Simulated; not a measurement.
# NbCsS2, r2SCAN0: a self-consistent calculation at fixed positions

Program: an electronic-structure code (development build), plane waves with its own PAW datasets. The cell is a known structure type with other elements put in, then strained and with its atoms displaced. It was generated, and needn't be a real material.

## Input

Lengths are in Å, energies in eV and positions fractional. Keys for the starting density, mixing and convergence are left out.

```yaml
crystal:
  lattice:
    - [3.957949, 0.003367, -0.000937]
    - [-1.976058, 3.447859, 0.014593]
    - [-1.979764, 1.178848, 7.617555]
  atoms:
    - { symbol: Nb, position: [0.500255, 0.617311, 0.49174] }
    - { symbol: Cs, position: [0.035435, 0.026128, 0.945549] }
    - { symbol: S, position: [0.211572, 0.728056, 0.685116] }
    - { symbol: S, position: [0.757493, 0.231363, 0.317214] }
kpoints:
  mp_grid: { grid: [3, 3, 2], shift: [0, 0, 0] }
magnetization:
  spin_polarized: false
scf:
  occupations: { method: fermi_dirac }
hamiltonian:
  pseudopotentials: { kind: paw }
  xc: r2scan0
basis:
  ecutwfc: 500
```

## Result

The hybrid ran on the mesh above. Its free energy and density were then corrected to a 5×5×3 mesh, by adding the change that an r2SCAN run showed between the two meshes.

- Free energy: -12063.1689 eV per cell, -3015.7922 eV per atom (its zero depends on the PAW datasets)
- Valence electrons: 34
- k-points at the start of the run: 10
- Spin: not polarised

Electrons near each atom are the smooth valence density's integral over a sphere (radii in Å: Nb 1.40, Cs 1.40, S 1.32). The spheres may overlap, only waves up to 11 Å⁻¹ are summed, and the values aren't ionic charges.

| Atom | Electrons |
|---|---|
| Nb 1 | 11.16 |
| Cs 2 | 6.76 |
| S 3 | 5.50 |
| S 4 | 5.41 |

Long-wave Fourier components of the smooth valence density, as its integral over the cell times exp(-iG·r), in electrons:

| h k l | d, Å | Re | Im |
|---|---|---|---|
| 0 0 1 | 7.612 | -8.87 | 1.92 |
| 0 0 2 | 3.806 | 6.54 | 3.66 |
| 0 1 0 | 3.407 | -1.95 | 4.66 |
| 1 0 0 | 3.399 | -2.98 | -0.74 |
| 1 -1 -1 | 3.395 | -0.60 | -6.31 |
| 0 1 1 | 3.309 | 3.59 | -4.86 |
| 1 0 -1 | 3.287 | 4.45 | -2.93 |
| 1 -1 0 | 3.281 | 2.86 | 5.01 |
| 1 0 1 | 2.948 | 13.7 | 1.02 |
| 1 -1 -2 | 2.946 | 11.3 | 1.90 |
| 0 1 -1 | 2.942 | 11.9 | -5.46 |
| 0 1 2 | 2.763 | 0.64 | 5.29 |
| 1 0 -2 | 2.741 | -1.65 | -0.88 |
| 1 -1 1 | 2.737 | 0.41 | -3.85 |

This state isn't known to be the ground state.
